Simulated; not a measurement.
# Ba2O6ScSb, a composed functional: a self-consistent calculation at fixed positions

Program: an electronic-structure code (development build), plane waves with its own PAW datasets. The cell is a known structure type with other elements put in, at an estimated volume. It was generated, and needn't be a real material.

## Input

Lengths are in Å, energies in eV and positions fractional. Keys for the starting density, mixing and convergence are left out.

```yaml
crystal:
  lattice:
    - [0.0, 4.132344, 4.132344]
    - [4.132344, 0.0, 4.132344]
    - [4.132344, 4.132344, 0.0]
  atoms:
    - { symbol: Ba, position: [0.25, 0.25, 0.25] }
    - { symbol: Ba, position: [0.75, 0.75, 0.75] }
    - { symbol: O, position: [0.765, 0.235, 0.235] }
    - { symbol: O, position: [0.235, 0.765, 0.235] }
    - { symbol: O, position: [0.235, 0.765, 0.765] }
    - { symbol: O, position: [0.765, 0.235, 0.765] }
    - { symbol: O, position: [0.235, 0.235, 0.765] }
    - { symbol: O, position: [0.765, 0.765, 0.235] }
    - { symbol: Sc, position: [0.5, 0.5, 0.5] }
    - { symbol: Sb, position: [0.0, 0.0, 0.0] }
kpoints:
  mp_grid: { grid: [2, 2, 2], shift: [0, 0, 0] }
magnetization:
  spin_polarized: false
scf:
  occupations: { method: fermi_dirac }
hamiltonian:
  pseudopotentials: { kind: paw }
  xc: { exchange: pbesol, correlation: pbesol, exx: { coeff: 0.446 } }
basis:
  ecutwfc: 420
```

## Result

The hybrid ran on the mesh above. Its free energy and density were then corrected to a 4×4×4 mesh, by adding the change that a PBEsol run showed between the two meshes.

- Free energy: -23801.3943 eV per cell, -2380.1394 eV per atom (its zero depends on the PAW datasets)
- Valence electrons: 82
- k-points at the start of the run: 3
- Spin: not polarised

Electrons near each atom are the smooth valence density's integral over a sphere (radii in Å: Ba 1.40, O 0.95, Sc 1.40, Sb 1.40). The spheres may overlap, only waves up to 11 Å⁻¹ are summed, and the values aren't ionic charges.

| Atom | Electrons |
|---|---|
| Ba 1 | 7.35 |
| Ba 2 | 7.35 |
| O 3 | 5.80 |
| O 4 | 5.80 |
| O 5 | 5.80 |
| O 6 | 5.80 |
| O 7 | 5.80 |
| O 8 | 5.80 |
| Sc 9 | 9.55 |
| Sb 10 | 14.30 |

Long-wave Fourier components of the smooth valence density, as its integral over the cell times exp(-iG·r), in electrons:

| h k l | d, Å | Re | Im |
|---|---|---|---|
| 0 1 0 | 4.772 | 6.33 | 0.00 |
| 1 0 0 | 4.772 | 6.33 | 0.00 |
| 1 1 1 | 4.772 | 6.33 | 0.00 |
| 0 0 1 | 4.772 | 6.33 | 0.00 |
| 0 1 1 | 4.132 | 18.3 | 0.00 |
| 1 0 1 | 4.132 | 18.3 | 0.00 |
| 1 1 0 | 4.132 | 18.3 | 0.00 |
| 1 1 2 | 2.922 | 12.3 | 0.00 |
| 1 -1 0 | 2.922 | 12.3 | 0.00 |
| 0 1 -1 | 2.922 | 12.3 | 0.00 |
| 1 0 -1 | 2.922 | 12.3 | 0.00 |
| 1 2 1 | 2.922 | 12.3 | 0.00 |
| 2 1 1 | 2.922 | 12.3 | 0.00 |
| 0 1 2 | 2.492 | 1.52 | 0.00 |

This state isn't known to be the ground state.
